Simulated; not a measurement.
# Ge4La4, r2SCAN: a self-consistent calculation at fixed positions

Program: an electronic-structure code (development build), plane waves with its own PAW datasets. The cell is strained, with displaced atoms. It was generated, and needn't be a real material.

## Input

Lengths are in Å, energies in eV and positions fractional. Keys for the starting density, mixing and convergence are left out.

```yaml
crystal:
  lattice:
    - [4.657642, -0.057557, 0.011858]
    - [2.415718, -7.069388, -0.044651]
    - [-0.017543, -0.049566, -6.932746]
  atoms:
    - { symbol: Ge, position: [0.385487, 0.202089, 0.487205] }
    - { symbol: Ge, position: [0.595054, 0.810422, 0.934951] }
    - { symbol: Ge, position: [0.592416, 0.81331, 0.563223] }
    - { symbol: Ge, position: [0.359638, 0.220166, 0.062505] }
    - { symbol: La, position: [0.043032, 0.913041, 0.267113] }
    - { symbol: La, position: [0.938087, 0.097524, 0.766796] }
    - { symbol: La, position: [0.221511, 0.568281, 0.736615] }
    - { symbol: La, position: [0.787212, 0.447665, 0.235005] }
kpoints:
  mp_grid: { grid: [4, 3, 3], shift: [0.5, 0.5, 0.0] }
magnetization:
  spin_polarized: false
scf:
  occupations: { method: gaussian, width: 0.1085 }
  lower_state_search: "off"
hamiltonian:
  pseudopotentials: { kind: paw }
  xc: r2scan
basis:
  ecutwfc: 500
```

## Result

- Free energy: -42277.3358 eV per cell, -5284.6670 eV per atom (its zero depends on the PAW datasets)
- Energy extrapolated to zero smearing: -42277.3149 eV per cell
- Valence electrons: 100
- k-points at the start of the run: 18
- Spin: not polarised

Electrons near each atom are the smooth valence density's integral over a sphere (radii in Å: Ge 1.40, La 1.40). The spheres may overlap, only waves up to 11 Å⁻¹ are summed, and the values aren't ionic charges.

| Atom | Electrons |
|---|---|
| Ge 1 | 12.91 |
| Ge 2 | 12.96 |
| Ge 3 | 13.01 |
| Ge 4 | 12.90 |
| La 5 | 8.14 |
| La 6 | 8.21 |
| La 7 | 8.21 |
| La 8 | 8.17 |

Long-wave Fourier components of the smooth valence density, as its integral over the cell times exp(-iG·r), in electrons:

| h k l | d, Å | Re | Im |
|---|---|---|---|
| 0 1 0 | 7.038 | 14.5 | -0.84 |
| 0 0 1 | 6.932 | -0.90 | 4.20 |
| 0 1 1 | 4.975 | -13.6 | 1.71 |
| 0 1 -1 | 4.904 | 9.86 | -3.21 |
| 1 1 0 | 4.454 | -24.4 | -1.15 |
| 1 0 0 | 4.389 | -20.3 | -3.09 |
| 1 1 -1 | 3.748 | 1.24 | -0.33 |
| 1 1 1 | 3.746 | -0.47 | -3.88 |
| 1 0 -1 | 3.724 | 3.26 | 5.10 |
| 1 0 1 | 3.692 | 0.46 | -3.41 |
| 0 2 0 | 3.519 | -22.6 | 3.96 |
| 0 0 2 | 3.466 | 13.2 | -5.27 |
| 1 2 0 | 3.347 | 11.5 | 0.20 |
| 1 -1 0 | 3.265 | 15.3 | 3.30 |

This state isn't known to be the ground state.
